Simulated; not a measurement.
# Ba8O8, r2SCAN +U: a self-consistent calculation at fixed positions

Program: an electronic-structure code (development build), plane waves with its own PAW datasets. The cell is a crystal's, with a point defect. It was generated, and needn't be a real material.

## Input

Lengths are in Å, energies in eV and positions fractional. Keys for the starting density, mixing and convergence are left out.

```yaml
crystal:
  lattice:
    - [0.0, 5.49137696, 5.49137696]
    - [5.49137696, 0.0, 5.49137696]
    - [5.49137696, 5.49137696, 0.0]
  atoms:
    - { symbol: Ba, position: [0.0, 0.0, 0.0] }
    - { symbol: Ba, position: [0.009344781, 0.009344781, 0.490655219] }
    - { symbol: Ba, position: [0.009344781, 0.490655219, 0.009344781] }
    - { symbol: Ba, position: [0.009344781, 0.490655219, 0.490655219] }
    - { symbol: Ba, position: [0.490655219, 0.009344781, 0.009344781] }
    - { symbol: Ba, position: [0.490655219, 0.009344781, 0.490655219] }
    - { symbol: Ba, position: [0.490655219, 0.490655219, 0.009344781] }
    - { symbol: Ba, position: [0.5, 0.5, 0.5] }
    - { symbol: O, position: [0.25, 0.25, 0.25] }
    - { symbol: O, position: [0.25, 0.25, 0.75] }
    - { symbol: O, position: [0.25, 0.75, 0.25] }
    - { symbol: O, position: [0.25, 0.75, 0.75] }
    - { symbol: O, position: [0.75, 0.25, 0.25] }
    - { symbol: O, position: [0.75, 0.25, 0.75] }
    - { symbol: O, position: [0.75, 0.75, 0.25] }
    - { symbol: O, position: [0.75, 0.75, 0.75], spin: 1.0 }
kpoints:
  mp_grid: { grid: [3, 3, 3], shift: [0.0, 0.0, 0.0] }
magnetization:
  spin_polarized: true
scf:
  occupations: { method: gaussian, width: 0.0181 }
hamiltonian:
  pseudopotentials: { kind: paw }
  xc: r2scan
  hubbard:
    projectors: all-electron-ortho-atomic
    sites: [{ species: O, l: p, u_eff: 5.63 }]
basis:
  ecutwfc: 500
total_charge: 1
```

## Result

- Free energy: -52285.8638 eV per cell, -3267.8665 eV per atom (its zero depends on the PAW datasets)
- Energy extrapolated to zero smearing: -52285.8638 eV per cell
- Valence electrons: 127
- k-points at the start of the run: 14 (the crystal's symmetry wasn't imposed)
- Spin: collinear
- Total spin moment of the cell: about 1.0 μB

Electrons near each atom are the smooth valence density's integral over a sphere (radii in Å: Ba 1.40, O 0.95). The spheres may overlap, only waves up to 11 Å⁻¹ are summed, and the values aren't ionic charges. The spin moments are the program's own, from other spheres that don't overlap.

| Atom | Electrons | Spin moment, μB |
|---|---|---|
| Ba 1 | 7.38 | 0.00 |
| Ba 2 | 7.38 | 0.00 |
| Ba 3 | 7.38 | 0.00 |
| Ba 4 | 7.37 | 0.01 |
| Ba 5 | 7.37 | 0.01 |
| Ba 6 | 7.38 | 0.00 |
| Ba 7 | 7.38 | 0.00 |
| Ba 8 | 7.38 | 0.00 |
| O 9 | 5.76 | 0.01 |
| O 10 | 5.70 | 0.00 |
| O 11 | 5.70 | 0.00 |
| O 12 | 5.70 | 0.00 |
| O 13 | 5.70 | 0.00 |
| O 14 | 5.70 | 0.00 |
| O 15 | 5.70 | 0.00 |
| O 16 | 5.45 | 0.93 |

Long-wave Fourier components of the smooth valence density, as its integral over the cell times exp(-iG·r), in electrons:

| h k l | d, Å | Re | Im |
|---|---|---|---|
| 0 0 1 | 6.341 | 0.00 | -2.88 |
| 0 1 0 | 6.341 | 0.00 | -2.88 |
| 1 0 0 | 6.341 | 0.00 | -2.88 |
| 1 1 1 | 6.341 | 0.00 | 2.88 |
| 0 1 1 | 5.491 | 0.29 | 0.00 |
| 1 0 1 | 5.491 | 0.43 | 0.00 |
| 1 1 0 | 5.491 | 0.43 | 0.00 |
| 0 1 -1 | 3.883 | -0.27 | 0.00 |
| 1 0 -1 | 3.883 | -0.14 | 0.00 |
| 1 1 2 | 3.883 | -0.14 | 0.00 |
| 1 2 1 | 3.883 | -0.14 | 0.00 |
| 1 -1 0 | 3.883 | -0.14 | 0.00 |
| 2 1 1 | 3.883 | -0.27 | 0.00 |
| 0 1 2 | 3.311 | 0.00 | -0.30 |

This state isn't known to be the ground state.
